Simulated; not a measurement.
# KO2Cr, a composed functional: a self-consistent calculation at fixed positions

Program: an electronic-structure code (development build), plane waves with its own PAW datasets. The cell is strained, with displaced atoms. It was generated, and needn't be a real material.

## Input

Lengths are in Å, energies in eV and positions fractional. Keys for the starting density, mixing and convergence are left out.

```yaml
crystal:
  lattice:
    - [3.087848, 0.004679, 0.051175]
    - [-1.539872, 2.628135, -0.012608]
    - [-1.442315, 0.903849, 6.057483]
  atoms:
    - { symbol: K, position: [0.998275, 0.055253, 0.003772] }
    - { symbol: O, position: [0.23346, 0.76185, 0.667789] }
    - { symbol: O, position: [0.823463, 0.26381, 0.293712] }
    - { symbol: Cr, position: [0.478605, 0.483662, 0.515927], spin: 3.0 }
kpoints:
  mp_grid: { grid: [4, 4, 2], shift: [0, 0, 0] }
magnetization:
  spin_polarized: true
scf:
  occupations: { method: fermi_dirac }
hamiltonian:
  pseudopotentials: { kind: paw }
  xc: { preset: r2scan0, exx: 0.259 }
basis:
  ecutwfc: 500
```

## Result

The hybrid ran on the mesh above. Its free energy and density were then corrected to a 7×7×3 mesh, by adding the change that an r2SCAN run showed between the two meshes.

- Free energy: -6062.5093 eV per cell, -1515.6273 eV per atom (its zero depends on the PAW datasets)
- Valence electrons: 35
- k-points at the start of the run: 20
- Spin: collinear
- Total spin moment of the cell: about 3.0 μB

Electrons near each atom are the smooth valence density's integral over a sphere (radii in Å: K 1.40, O 0.95, Cr 1.40). The spheres may overlap, only waves up to 11 Å⁻¹ are summed, and the values aren't ionic charges. The spin moments are the program's own, from other spheres that don't overlap.

| Atom | Electrons | Spin moment, μB |
|---|---|---|
| K 1 | 8.02 | 0.00 |
| O 2 | 5.82 | 0.02 |
| O 3 | 5.70 | -0.01 |
| Cr 4 | 13.55 | 2.42 |

Long-wave Fourier components of the smooth valence density, as its integral over the cell times exp(-iG·r), in electrons:

| h k l | d, Å | Re | Im |
|---|---|---|---|
| 0 0 1 | 6.076 | -9.10 | 0.44 |
| 0 0 2 | 3.038 | 7.80 | -3.61 |
| 1 0 0 | 2.650 | -1.62 | -1.53 |
| 1 -1 -1 | 2.622 | -3.26 | 0.34 |
| 0 1 0 | 2.600 | -4.26 | -2.32 |
| 1 -1 0 | 2.569 | 4.54 | 2.55 |
| 1 0 -1 | 2.536 | 4.59 | 4.42 |
| 0 1 1 | 2.534 | 4.78 | -1.80 |
| 1 0 1 | 2.335 | 17.3 | -0.10 |
| 1 -1 -2 | 2.273 | 16.6 | 1.04 |
| 0 1 -1 | 2.269 | 17.3 | -1.00 |
| 1 -1 1 | 2.173 | 0.21 | 1.69 |
| 0 1 2 | 2.143 | 0.69 | 0.19 |
| 1 0 -2 | 2.118 | -0.46 | -3.46 |

This state isn't known to be the ground state. A hybrid can settle in a wrong state on a partly filled d or f shell, so these values are doubtful.
